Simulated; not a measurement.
# Si4Ca4, PBE: a self-consistent calculation at fixed positions

Program: an electronic-structure code (development build), plane waves with its own PAW datasets. The cell is strained, with displaced atoms. It was generated, and needn't be a real material.

## Input

Lengths are in Å, energies in eV and positions fractional. Keys for the starting density, mixing and convergence are left out.

```yaml
crystal:
  lattice:
    - [-7.872136, -0.015835, 0.000585]
    - [-0.009295, -4.593545, 0.006296]
    - [0.004243, 2.289369, 5.424833]
  atoms:
    - { symbol: Si, position: [0.390295, 0.076529, 0.140238] }
    - { symbol: Si, position: [0.896479, 0.041089, 0.135543] }
    - { symbol: Si, position: [0.099455, 0.937651, 0.83847] }
    - { symbol: Si, position: [0.617092, 0.941769, 0.871401] }
    - { symbol: Ca, position: [0.405563, 0.404162, 0.740992] }
    - { symbol: Ca, position: [0.903459, 0.323815, 0.709689] }
    - { symbol: Ca, position: [0.122413, 0.608431, 0.29358] }
    - { symbol: Ca, position: [0.626941, 0.599649, 0.315896] }
kpoints:
  mp_grid: { grid: [3, 4, 4], shift: [0.0, 0.0, 0.0] }
magnetization:
  spin_polarized: false
scf:
  occupations: { method: fermi_dirac }
  lower_state_search: "off"
hamiltonian:
  pseudopotentials: { kind: paw }
  xc: pbe
basis:
  ecutwfc: 420
```

## Result

- Free energy: -9813.8506 eV per cell, -1226.7313 eV per atom (its zero depends on the PAW datasets)
- Energy extrapolated to zero smearing: -9813.7919 eV per cell
- Valence electrons: 56
- k-points at the start of the run: 26
- Spin: not polarised

Electrons near each atom are the smooth valence density's integral over a sphere (radii in Å: Si 1.40, Ca 1.40). The spheres may overlap, only waves up to 11 Å⁻¹ are summed, and the values aren't ionic charges.

| Atom | Electrons |
|---|---|
| Si 1 | 3.29 |
| Si 2 | 3.34 |
| Si 3 | 3.35 |
| Si 4 | 3.35 |
| Ca 5 | 8.48 |
| Ca 6 | 8.52 |
| Ca 7 | 8.47 |
| Ca 8 | 8.46 |

Long-wave Fourier components of the smooth valence density, as its integral over the cell times exp(-iG·r), in electrons:

| h k l | d, Å | Re | Im |
|---|---|---|---|
| 1 0 0 | 7.872 | 0.45 | 0.47 |
| 0 0 1 | 5.428 | -0.76 | 0.87 |
| 1 0 1 | 4.469 | -0.81 | -1.46 |
| 1 0 -1 | 4.468 | -0.55 | -0.94 |
| 0 1 0 | 4.234 | -12.3 | -1.73 |
| 0 1 -1 | 4.226 | -5.90 | -2.90 |
| 2 0 0 | 3.936 | 6.82 | -0.91 |
| 1 1 0 | 3.735 | 3.51 | 0.17 |
| 1 1 -1 | 3.729 | -1.46 | -1.01 |
| 1 -1 0 | 3.723 | 1.27 | 2.40 |
| 1 -1 1 | 3.718 | -3.11 | 0.99 |
| 2 0 1 | 3.187 | -17.6 | 6.52 |
| 2 0 -1 | 3.186 | 17.6 | -1.77 |
| 2 1 0 | 2.888 | 13.7 | -0.65 |

This state isn't known to be the ground state.
